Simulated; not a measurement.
# Bi6Ta10, a composed functional: a self-consistent calculation at fixed positions

Program: an electronic-structure code (development build), plane waves with its own PAW datasets. The cell is a known structure type with other elements put in, at an estimated volume. It was generated, and needn't be a real material.

## Input

Lengths are in Å, energies in eV and positions fractional. Keys for the starting density, mixing and convergence are left out.

```yaml
crystal:
  lattice:
    - [8.399788, 0.0, 0.0]
    - [-4.199894, 7.27443, 0.0]
    - [0.0, 0.0, 6.439858]
  atoms:
    - { symbol: Bi, position: [0.60957, 0.0, 0.25] }
    - { symbol: Bi, position: [0.60957, 0.60957, 0.75] }
    - { symbol: Bi, position: [0.0, 0.60957, 0.25] }
    - { symbol: Bi, position: [0.39043, 0.0, 0.75] }
    - { symbol: Bi, position: [0.39043, 0.39043, 0.25] }
    - { symbol: Bi, position: [0.0, 0.39043, 0.75] }
    - { symbol: Ta, position: [0.3333, 0.6667, 0.0] }
    - { symbol: Ta, position: [0.6666, 0.3333, 0.5] }
    - { symbol: Ta, position: [0.6667, 0.3333, 0.0] }
    - { symbol: Ta, position: [0.3334, 0.6667, 0.5] }
    - { symbol: Ta, position: [0.2517, 0.0, 0.25] }
    - { symbol: Ta, position: [0.2517, 0.2517, 0.75] }
    - { symbol: Ta, position: [0.0, 0.2517, 0.25] }
    - { symbol: Ta, position: [0.7483, 0.0, 0.75] }
    - { symbol: Ta, position: [0.7483, 0.7483, 0.25] }
    - { symbol: Ta, position: [0.0, 0.7483, 0.75] }
kpoints:
  mp_grid: { grid: [3, 3, 3], shift: [0.0, 0.0, 0.0] }
magnetization:
  spin_polarized: false
scf:
  occupations: { method: fermi_dirac, width: 0.1243 }
  lower_state_search: "off"
hamiltonian:
  pseudopotentials: { kind: paw }
  xc: { exchange: r2scan, correlation: pbe }
basis:
  ecutwfc: 500
```

## Result

- Free energy: -173859.1506 eV per cell, -10866.1969 eV per atom (its zero depends on the PAW datasets)
- Energy extrapolated to zero smearing: -173858.8002 eV per cell
- Valence electrons: 220
- k-points at the start of the run: 10
- Spin: not polarised

Electrons near each atom are the smooth valence density's integral over a sphere (radii in Å: Bi 1.40, Ta 1.40). The spheres may overlap, only waves up to 11 Å⁻¹ are summed, and the values aren't ionic charges.

| Atom | Electrons |
|---|---|
| Bi 1 | 13.02 |
| Bi 2 | 13.02 |
| Bi 3 | 13.02 |
| Bi 4 | 13.02 |
| Bi 5 | 13.02 |
| Bi 6 | 13.02 |
| Ta 7 | 10.92 |
| Ta 8 | 10.92 |
| Ta 9 | 10.92 |
| Ta 10 | 10.92 |
| Ta 11 | 10.80 |
| Ta 12 | 10.80 |
| Ta 13 | 10.80 |
| Ta 14 | 10.80 |
| Ta 15 | 10.80 |
| Ta 16 | 10.80 |

Long-wave Fourier components of the smooth valence density, as its integral over the cell times exp(-iG·r), in electrons:

| h k l | d, Å | Re | Im |
|---|---|---|---|
| 0 1 0 | 7.274 | -14.8 | 0.00 |
| 1 0 0 | 7.274 | -14.8 | 0.00 |
| 1 -1 0 | 7.274 | -14.8 | 0.00 |
| 1 1 0 | 4.200 | -10.7 | 0.00 |
| 1 -2 0 | 4.200 | -10.7 | 0.00 |
| 2 -1 0 | 4.200 | -10.7 | 0.00 |
| 0 2 0 | 3.637 | -5.29 | 0.00 |
| 2 0 0 | 3.637 | -5.27 | 0.00 |
| 2 -2 0 | 3.637 | -5.27 | 0.00 |
| 1 1 1 | 3.518 | 10.4 | 0.00 |
| 1 1 -1 | 3.518 | -10.4 | 0.00 |
| 1 -2 1 | 3.518 | 10.4 | 0.00 |
| 1 -2 -1 | 3.518 | -10.4 | 0.00 |
| 2 -1 1 | 3.518 | -10.4 | 0.00 |

This state isn't known to be the ground state.
